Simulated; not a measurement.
# Ba2Si2Ag2, PBEsol: a self-consistent calculation at fixed positions

Program: an electronic-structure code (development build), plane waves with its own PAW datasets. The cell is a known structure type with other elements put in, then strained and with its atoms displaced. It was generated, and needn't be a real material.

## Input

Lengths are in Å, energies in eV and positions fractional. Keys for the starting density, mixing and convergence are left out.

```yaml
crystal:
  lattice:
    - [2.205808, 3.878579, 0.05564]
    - [-2.144385, 3.843116, 0.050159]
    - [0.012097, 0.134822, 9.645437]
  atoms:
    - { symbol: Ba, position: [0.984221, 0.015992, 0.002617] }
    - { symbol: Ba, position: [0.991352, 0.985671, 0.498865] }
    - { symbol: Si, position: [0.320767, 0.344243, 0.25566] }
    - { symbol: Si, position: [0.66343, 0.67975, 0.746822] }
    - { symbol: Ag, position: [0.33638, 0.332412, 0.75106] }
    - { symbol: Ag, position: [0.67613, 0.658681, 0.252684] }
kpoints:
  mp_grid: { grid: [5, 5, 2], shift: [0.0, 0.5, 0.0] }
magnetization:
  spin_polarized: false
scf:
  occupations: { method: gaussian, width: 0.0231 }
  lower_state_search: "off"
hamiltonian:
  pseudopotentials: { kind: paw }
  xc: pbesol
basis:
  ecutwfc: 420
```

## Result

- Free energy: -28014.4993 eV per cell, -4669.0832 eV per atom (its zero depends on the PAW datasets)
- Energy extrapolated to zero smearing: -28014.4981 eV per cell
- Valence electrons: 66
- k-points at the start of the run: 26
- Spin: not polarised

Electrons near each atom are the smooth valence density's integral over a sphere (radii in Å: Ba 1.40, Si 1.40, Ag 1.40). The spheres may overlap, only waves up to 11 Å⁻¹ are summed, and the values aren't ionic charges.

| Atom | Electrons |
|---|---|
| Ba 1 | 7.37 |
| Ba 2 | 7.38 |
| Si 3 | 3.24 |
| Si 4 | 3.23 |
| Ag 5 | 18.19 |
| Ag 6 | 18.20 |

Long-wave Fourier components of the smooth valence density, as its integral over the cell times exp(-iG·r), in electrons:

| h k l | d, Å | Re | Im |
|---|---|---|---|
| 0 0 1 | 9.643 | -0.40 | -0.21 |
| 0 0 2 | 4.821 | -24.6 | 0.72 |
| 1 1 0 | 3.859 | -6.67 | 0.94 |
| 1 0 0 | 3.816 | -5.97 | 1.22 |
| 0 1 0 | 3.764 | -7.15 | -0.34 |
| 1 1 1 | 3.618 | -21.5 | -0.31 |
| 1 0 1 | 3.567 | 21.8 | -1.29 |
| 1 1 -1 | 3.549 | 21.7 | -0.48 |
| 1 0 -1 | 3.529 | -21.5 | 1.15 |
| 0 1 1 | 3.520 | 21.2 | -0.32 |
| 0 1 -1 | 3.492 | -20.9 | -1.87 |
| 0 0 3 | 3.214 | 0.59 | -0.28 |
| 1 1 2 | 3.054 | 21.0 | -0.06 |
| 1 0 2 | 3.015 | 19.9 | -0.25 |

This state isn't known to be the ground state.
